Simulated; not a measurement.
# Pt4Tl2, BLYP: a self-consistent calculation at fixed positions

Program: an electronic-structure code (development build), plane waves with its own PAW datasets. The cell is a known structure type with other elements put in, at an estimated volume. It was generated, and needn't be a real material.

## Input

Lengths are in Å, energies in eV and positions fractional. Keys for the starting density, mixing and convergence are left out.

```yaml
crystal:
  lattice:
    - [0.0, 3.825647, 3.825647]
    - [3.825647, 0.0, 3.825647]
    - [3.825647, 3.825647, 0.0]
  atoms:
    - { symbol: Pt, position: [0.625, 0.625, 0.625] }
    - { symbol: Pt, position: [0.125, 0.625, 0.625] }
    - { symbol: Pt, position: [0.625, 0.625, 0.125] }
    - { symbol: Pt, position: [0.625, 0.125, 0.625] }
    - { symbol: Tl, position: [0.0, 0.0, 0.0] }
    - { symbol: Tl, position: [0.25, 0.25, 0.25] }
kpoints:
  mp_grid: { grid: [4, 4, 4], shift: [0.0, 0.0, 0.0] }
magnetization:
  spin_polarized: false
scf:
  occupations: { method: fermi_dirac }
  lower_state_search: "off"
hamiltonian:
  pseudopotentials: { kind: paw }
  xc: blyp
basis:
  ecutwfc: 420
```

## Result

- Free energy: -73140.1096 eV per cell, -12190.0183 eV per atom (its zero depends on the PAW datasets)
- Energy extrapolated to zero smearing: -73140.0157 eV per cell
- Valence electrons: 98
- k-points at the start of the run: 8
- Spin: not polarised

Electrons near each atom are the smooth valence density's integral over a sphere (radii in Å: Pt 1.40, Tl 1.40). The spheres may overlap, only waves up to 11 Å⁻¹ are summed, and the values aren't ionic charges.

| Atom | Electrons |
|---|---|
| Pt 1 | 17.06 |
| Pt 2 | 17.06 |
| Pt 3 | 17.06 |
| Pt 4 | 17.06 |
| Tl 5 | 11.30 |
| Tl 6 | 11.30 |

Long-wave Fourier components of the smooth valence density, as its integral over the cell times exp(-iG·r), in electrons:

| h k l | d, Å | Re | Im |
|---|---|---|---|
| 0 1 0 | 4.418 | -10.5 | 10.5 |
| 1 0 0 | 4.418 | -10.5 | 10.5 |
| 0 0 1 | 4.418 | -10.5 | 10.5 |
| 1 1 1 | 4.418 | -10.5 | -10.5 |
| 1 -1 0 | 2.705 | 12.1 | 0.00 |
| 1 2 1 | 2.705 | 12.1 | 0.00 |
| 2 1 1 | 2.705 | 12.1 | 0.00 |
| 0 1 -1 | 2.705 | 12.1 | 0.00 |
| 1 0 -1 | 2.705 | 12.1 | 0.00 |
| 1 1 2 | 2.705 | 12.1 | 0.00 |
| 1 2 0 | 2.307 | 16.3 | 16.3 |
| 1 -1 1 | 2.307 | 16.3 | -16.3 |
| 1 -1 -1 | 2.307 | 16.3 | 16.3 |
| 2 1 0 | 2.307 | 16.3 | 16.3 |

This state isn't known to be the ground state.
